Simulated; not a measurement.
# Bi2CrBr4, a composed functional: a self-consistent calculation at fixed positions

Program: an electronic-structure code (development build), plane waves with its own PAW datasets. The cell is a known structure type with other elements put in, then strained and with its atoms displaced. It was generated, and needn't be a real material.

## Input

Lengths are in Å, energies in eV and positions fractional. Keys for the starting density, mixing and convergence are left out.

```yaml
crystal:
  lattice:
    - [-0.052607, 5.057995, -0.015143]
    - [5.056944, -0.052607, 0.002436]
    - [2.498433, 2.525914, -7.751932]
  atoms:
    - { symbol: Bi, position: [0.355186, 0.36357, 0.287229] }
    - { symbol: Bi, position: [0.642786, 0.63998, 0.721343] }
    - { symbol: Cr, position: [0.001918, 0.002947, 0.00375] }
    - { symbol: Br, position: [0.655095, 0.156935, 0.694884] }
    - { symbol: Br, position: [0.170473, 0.648638, 0.688398] }
    - { symbol: Br, position: [0.345411, 0.847819, 0.308627] }
    - { symbol: Br, position: [0.833412, 0.336679, 0.323624] }
kpoints:
  mp_grid: { grid: [2, 2, 1], shift: [0, 0, 0] }
magnetization:
  spin_polarized: false
scf:
  occupations: { method: fermi_dirac }
hamiltonian:
  pseudopotentials: { kind: paw }
  xc:
    exchange: pbe
    correlation: pbe
    exx: { coeff: 0.106, omega: 0.249 }
basis:
  ecutwfc: 420
```

## Result

The hybrid ran on the mesh above. Its free energy and density were then corrected to a 4×4×3 mesh, by adding the change that a PBE run showed between the two meshes.

- Free energy: -39299.5601 eV per cell, -5614.2229 eV per atom (its zero depends on the PAW datasets)
- Valence electrons: 72
- k-points at the start of the run: 4
- Spin: not polarised

Electrons near each atom are the smooth valence density's integral over a sphere (radii in Å: Bi 1.40, Cr 1.40, Br 1.40). The spheres may overlap, only waves up to 11 Å⁻¹ are summed, and the values aren't ionic charges.

| Atom | Electrons |
|---|---|
| Bi 1 | 13.02 |
| Bi 2 | 13.03 |
| Cr 3 | 12.57 |
| Br 4 | 6.31 |
| Br 5 | 6.32 |
| Br 6 | 6.31 |
| Br 7 | 6.33 |

Long-wave Fourier components of the smooth valence density, as its integral over the cell times exp(-iG·r), in electrons:

| h k l | d, Å | Re | Im |
|---|---|---|---|
| 0 0 1 | 7.745 | -1.84 | 0.08 |
| 1 0 1 | 4.816 | -2.81 | -0.34 |
| 0 1 0 | 4.808 | -2.97 | -0.39 |
| 0 1 1 | 4.805 | -1.86 | -0.15 |
| 1 0 0 | 4.799 | -3.14 | -0.28 |
| 0 0 2 | 3.873 | -18.7 | 1.00 |
| 1 0 2 | 3.624 | 26.6 | -0.92 |
| 0 1 -1 | 3.614 | 26.8 | 0.96 |
| 1 -1 0 | 3.613 | 14.0 | 0.74 |
| 0 1 2 | 3.611 | 27.1 | -1.71 |
| 1 0 -1 | 3.602 | 26.6 | 0.56 |
| 1 1 1 | 3.539 | 14.0 | -0.93 |
| 1 -1 1 | 3.281 | 11.4 | -0.34 |
| 1 -1 -1 | 3.268 | 11.2 | 0.09 |

This state isn't known to be the ground state.
